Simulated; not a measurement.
# K2Cu2O4, BLYP: a self-consistent calculation at fixed positions

Program: an electronic-structure code (development build), plane waves with its own PAW datasets. The cell is disordered. It was generated, and needn't be a real material.

## Input

Lengths are in Å, energies in eV and positions fractional. Keys for the starting density, mixing and convergence are left out.

```yaml
crystal:
  lattice:
    - [4.512834, -0.171902, -0.406355]
    - [-0.860992, 6.001292, 0.697596]
    - [-0.305689, 0.167261, 5.464231]
  atoms:
    - { symbol: K, position: [0.038599, 0.584138, 0.9167] }
    - { symbol: K, position: [0.506988, 0.232157, 0.266013] }
    - { symbol: Cu, position: [0.486617, 0.65054, 0.522072] }
    - { symbol: Cu, position: [0.004396, 0.018791, 0.581125] }
    - { symbol: O, position: [0.030781, 0.023244, 0.988651] }
    - { symbol: O, position: [0.471288, 0.232334, 0.759115] }
    - { symbol: O, position: [0.534634, 0.897088, 0.006948] }
    - { symbol: O, position: [0.132098, 0.832703, 0.297165] }
kpoints:
  mp_grid: { grid: [4, 3, 4], shift: [0.5, 0.0, 0.0] }
magnetization:
  spin_polarized: false
scf:
  occupations: { method: gaussian, width: 0.0656 }
  lower_state_search: "off"
hamiltonian:
  pseudopotentials: { kind: paw }
  xc: blyp
basis:
  ecutwfc: 420
```

## Result

- Free energy: -18621.2413 eV per cell, -2327.6552 eV per atom (its zero depends on the PAW datasets)
- Energy extrapolated to zero smearing: -18621.2381 eV per cell
- Valence electrons: 80
- k-points at the start of the run: 24
- Spin: not polarised

Electrons near each atom are the smooth valence density's integral over a sphere (radii in Å: K 1.40, Cu 1.40, O 0.95). The spheres may overlap, only waves up to 11 Å⁻¹ are summed, and the values aren't ionic charges.

| Atom | Electrons |
|---|---|
| K 1 | 7.88 |
| K 2 | 7.91 |
| Cu 3 | 18.00 |
| Cu 4 | 18.04 |
| O 5 | 5.25 |
| O 6 | 5.31 |
| O 7 | 5.23 |
| O 8 | 5.35 |

Long-wave Fourier components of the smooth valence density, as the integral over the cell of the density times exp(-iG·r), in electrons:

| h k l | d, Å | Re | Im |
|---|---|---|---|
| 0 1 0 | 5.945 | 15.1 | 10.4 |
| 0 0 1 | 5.372 | -16.9 | 7.73 |
| 1 0 0 | 4.421 | -2.01 | -7.82 |
| 0 1 1 | 4.267 | -0.17 | -5.95 |
| 1 -1 0 | 3.876 | 17.9 | 1.02 |
| 0 1 -1 | 3.753 | -2.02 | -8.57 |
| 1 0 -1 | 3.636 | 7.16 | -5.08 |
| 1 -1 -1 | 3.471 | -17.1 | -19.5 |
| 1 1 0 | 3.290 | 23.7 | -2.25 |
| 1 0 1 | 3.227 | 4.59 | 7.73 |
| 0 2 0 | 2.972 | 5.67 | -16.9 |
| 1 -1 1 | 2.893 | -27.8 | -1.51 |
| 1 1 -1 | 2.830 | -28.0 | 9.52 |
| 1 1 1 | 2.782 | -22.8 | 13.6 |

This state isn't known to be the ground state.
